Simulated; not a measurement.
# BeAs2O6, PBE0: a self-consistent calculation at fixed positions

Program: an electronic-structure code (development build), plane waves with its own PAW datasets. The cell is a known structure type with other elements put in, then strained and with its atoms displaced. It was generated, and needn't be a real material.

## Input

Lengths are in Å, energies in eV and positions fractional. Keys for the starting density, mixing and convergence are left out.

```yaml
crystal:
  lattice:
    - [4.555161, 0.097537, 0.118128]
    - [-2.193111, 4.15782, -0.163714]
    - [0.119085, -0.121818, 4.510128]
  atoms:
    - { symbol: Be, position: [0.988574, 0.988216, 0.972382] }
    - { symbol: As, position: [0.31804, 0.665007, 0.510236] }
    - { symbol: As, position: [0.67595, 0.333502, 0.522406] }
    - { symbol: O, position: [0.626608, 0.014961, 0.280997] }
    - { symbol: O, position: [0.989781, 0.628292, 0.290599] }
    - { symbol: O, position: [0.401658, 0.36526, 0.310205] }
    - { symbol: O, position: [0.979629, 0.356306, 0.688711] }
    - { symbol: O, position: [0.385669, 0.008905, 0.703233] }
    - { symbol: O, position: [0.641767, 0.630631, 0.724884] }
kpoints:
  mp_grid: { grid: [3, 3, 3], shift: [0, 0, 0] }
magnetization:
  spin_polarized: false
scf:
  occupations: { method: fermi_dirac }
hamiltonian:
  pseudopotentials: { kind: paw }
  xc: pbe0
basis:
  ecutwfc: 420
```

## Result

The hybrid ran on the mesh above. Its free energy and density were then corrected to a 5×4×4 mesh, by adding the change that a PBE run showed between the two meshes.

- Free energy: -13204.0124 eV per cell, -1467.1125 eV per atom (its zero depends on the PAW datasets)
- Valence electrons: 68
- k-points at the start of the run: 14
- Spin: not polarised

Electrons near each atom are the smooth valence density's integral over a sphere (radii in Å: Be 1.31, As 1.40, O 0.95). The spheres may overlap, only waves up to 11 Å⁻¹ are summed, and the values aren't ionic charges.

| Atom | Electrons |
|---|---|
| Be 1 | 1.15 |
| As 2 | 16.77 |
| As 3 | 18.78 |
| O 4 | 5.89 |
| O 5 | 5.89 |
| O 6 | 5.98 |
| O 7 | 6.13 |
| O 8 | 6.03 |
| O 9 | 5.96 |

Long-wave Fourier components of the smooth valence density, as its integral over the cell times exp(-iG·r), in electrons:

| h k l | d, Å | Re | Im |
|---|---|---|---|
| 0 0 1 | 4.501 | -31.6 | 2.36 |
| 0 1 0 | 4.199 | -14.4 | -1.18 |
| 1 0 0 | 4.074 | -13.9 | 2.26 |
| 1 -1 0 | 3.928 | -16.4 | -2.32 |
| 0 1 -1 | 3.156 | 11.2 | 2.37 |
| 1 -1 1 | 3.070 | 12.1 | 0.02 |
| 1 0 1 | 3.054 | 8.43 | 0.08 |
| 0 1 1 | 2.992 | 11.8 | 0.55 |
| 1 0 -1 | 2.987 | 9.91 | 1.18 |
| 1 -1 -1 | 2.860 | 12.2 | 1.10 |
| 1 1 0 | 2.432 | 6.52 | 0.33 |
| 1 -2 0 | 2.339 | 5.65 | 0.19 |
| 2 -1 0 | 2.274 | 5.98 | 1.46 |
| 0 0 2 | 2.250 | -1.98 | -3.22 |

This state isn't known to be the ground state.
